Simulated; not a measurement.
# Sb6Sc6, a composed functional: a self-consistent calculation at fixed positions

Program: an electronic-structure code (development build), plane waves with its own PAW datasets. The cell is a slab in vacuum. It was generated, and needn't be a real material.

## Input

Lengths are in Å, energies in eV and positions fractional. Keys for the starting density, mixing and convergence are left out.

```yaml
crystal:
  lattice:
    - [4.372749, 0.0, 0.0]
    - [0.030604, -4.474087, 0.0]
    - [0.0, 0.0, 32.09833867]
  atoms:
    - { symbol: Sb, position: [0.735462, 0.266741, 0.2656005] }
    - { symbol: Sb, position: [0.250677, 0.742824, 0.35824827] }
    - { symbol: Sb, position: [0.766831, 0.26036, 0.45300271] }
    - { symbol: Sb, position: [0.264913, 0.764993, 0.54506064] }
    - { symbol: Sb, position: [0.80246, 0.258361, 0.63860028] }
    - { symbol: Sb, position: [0.307816, 0.7875, 0.73518879] }
    - { symbol: Sc, position: [0.269798, 0.744944, 0.26481121] }
    - { symbol: Sc, position: [0.767991, 0.263571, 0.3571066] }
    - { symbol: Sc, position: [0.278965, 0.753611, 0.45503719] }
    - { symbol: Sc, position: [0.763924, 0.252554, 0.5472205] }
    - { symbol: Sc, position: [0.313039, 0.782715, 0.64078388] }
    - { symbol: Sc, position: [0.797482, 0.274175, 0.7341478] }
kpoints:
  mp_grid: { grid: [4, 4, 1], shift: [0.0, 0.5, 0.0] }
magnetization:
  spin_polarized: false
scf:
  occupations: { method: cold, width: 0.038 }
  lower_state_search: "off"
hamiltonian:
  pseudopotentials: { kind: paw }
  xc: { exchange: rpw86, correlation: pbe }
efield:
  axis: 3
  dipole_correction: true
basis:
  ecutwfc: 420
```

## Result

- Free energy: -52152.5348 eV per cell, -4346.0446 eV per atom (its zero depends on the PAW datasets)
- Energy extrapolated to zero smearing: -52152.5348 eV per cell
- Valence electrons: 156
- k-points at the start of the run: 8
- Spin: not polarised

Electrons near each atom are the smooth valence density's integral over a sphere (radii in Å: Sb 1.40, Sc 1.40). The spheres may overlap, only waves up to 11 Å⁻¹ are summed, and the values aren't ionic charges.

| Atom | Electrons |
|---|---|
| Sb 1 | 13.18 |
| Sb 2 | 13.21 |
| Sb 3 | 13.21 |
| Sb 4 | 13.23 |
| Sb 5 | 13.22 |
| Sb 6 | 13.15 |
| Sc 7 | 9.30 |
| Sc 8 | 9.34 |
| Sc 9 | 9.34 |
| Sc 10 | 9.35 |
| Sc 11 | 9.33 |
| Sc 12 | 9.27 |

Long-wave Fourier components of the smooth valence density, as the integral over the cell of the density times exp(-iG·r), in electrons:

| h k l | d, Å | Re | Im |
|---|---|---|---|
| 0 0 1 | 32.098 | -87.2 | -0.31 |
| 0 0 2 | 16.049 | -17.4 | -0.11 |
| 0 0 3 | 10.699 | 25.7 | 1.06 |
| 0 0 4 | 8.025 | 19.3 | -1.47 |
| 0 0 5 | 6.420 | -13.8 | 0.54 |
| 0 0 6 | 5.350 | -18.7 | 1.22 |
| 0 0 7 | 4.585 | 2.88 | -2.33 |
| 0 1 0 | 4.474 | 0.25 | -0.34 |
| 0 1 1 | 4.431 | -3.69 | 5.47 |
| 0 1 -1 | 4.431 | 3.16 | -4.95 |
| 1 0 0 | 4.373 | -2.99 | 0.47 |
| 1 0 1 | 4.333 | 3.40 | -0.20 |
| 1 0 -1 | 4.333 | -3.43 | -0.23 |
| 0 1 2 | 4.310 | -1.78 | -3.39 |

This state isn't known to be the ground state.
